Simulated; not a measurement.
# Sn4Pd4Gd4, PBE: a self-consistent calculation at fixed positions

Program: an electronic-structure code (development build), plane waves with its own PAW datasets. The cell is strained, with displaced atoms. It was generated, and needn't be a real material.

## Input

Lengths are in Å, energies in eV and positions fractional. Keys for the starting density, mixing and convergence are left out.

```yaml
crystal:
  lattice:
    - [7.223416, 0.038922, -0.086676]
    - [0.024725, 4.631726, -0.075027]
    - [-0.094693, -0.129033, 7.853145]
  atoms:
    - { symbol: Sn, position: [0.305634, 0.244704, 0.403635] }
    - { symbol: Sn, position: [0.19732, 0.756878, 0.905919] }
    - { symbol: Sn, position: [0.786501, 0.246669, 0.097077] }
    - { symbol: Sn, position: [0.696844, 0.74902, 0.602763] }
    - { symbol: Pd, position: [0.180854, 0.240419, 0.079466] }
    - { symbol: Pd, position: [0.312461, 0.719511, 0.590511] }
    - { symbol: Pd, position: [0.698882, 0.238896, 0.418211] }
    - { symbol: Pd, position: [0.791892, 0.762433, 0.904115] }
    - { symbol: Gd, position: [0.993898, 0.242299, 0.705562] }
    - { symbol: Gd, position: [0.500285, 0.745863, 0.20652] }
    - { symbol: Gd, position: [0.503192, 0.249807, 0.806223] }
    - { symbol: Gd, position: [0.987951, 0.756768, 0.295785] }
kpoints:
  mp_grid: { grid: [3, 4, 3], shift: [0.5, 0.0, 0.0] }
magnetization:
  spin_polarized: false
scf:
  occupations: { method: fermi_dirac }
  lower_state_search: "off"
hamiltonian:
  pseudopotentials: { kind: paw }
  xc: pbe
basis:
  ecutwfc: 420
```

## Result

- Free energy: -89299.0007 eV per cell, -7441.5834 eV per atom (its zero depends on the PAW datasets)
- Energy extrapolated to zero smearing: -89297.2973 eV per cell
- Valence electrons: 200
- k-points at the start of the run: 19
- Spin: not polarised

Electrons near each atom are the smooth valence density's integral over a sphere (radii in Å: Sn 1.40, Pd 1.40, Gd 1.40). The spheres may overlap, only waves up to 11 Å⁻¹ are summed, and the values aren't ionic charges.

| Atom | Electrons |
|---|---|
| Sn 1 | 12.43 |
| Sn 2 | 12.47 |
| Sn 3 | 12.49 |
| Sn 4 | 12.54 |
| Pd 5 | 17.38 |
| Pd 6 | 17.39 |
| Pd 7 | 17.40 |
| Pd 8 | 17.45 |
| Gd 9 | 15.85 |
| Gd 10 | 15.86 |
| Gd 11 | 15.87 |
| Gd 12 | 15.84 |

Long-wave Fourier components of the smooth valence density, as its integral over the cell times exp(-iG·r), in electrons:

| h k l | d, Å | Re | Im |
|---|---|---|---|
| 0 0 1 | 7.848 | 1.11 | 2.12 |
| 1 0 0 | 7.222 | -1.83 | 3.99 |
| 1 0 -1 | 5.378 | 12.9 | -0.12 |
| 1 0 1 | 5.252 | 12.4 | -1.40 |
| 0 1 0 | 4.630 | 2.18 | -0.28 |
| 0 1 -1 | 4.045 | 5.78 | 0.44 |
| 0 1 1 | 3.932 | 0.07 | -2.35 |
| 0 0 2 | 3.924 | -3.27 | 2.04 |
| 1 1 0 | 3.916 | 2.80 | 1.15 |
| 1 -1 0 | 3.880 | 2.96 | 5.11 |
| 2 0 0 | 3.611 | -22.4 | -1.21 |
| 1 1 -1 | 3.562 | -12.0 | -2.79 |
| 1 -1 1 | 3.498 | 9.81 | -1.60 |
| 1 0 -2 | 3.483 | 9.56 | -1.70 |

This state isn't known to be the ground state.
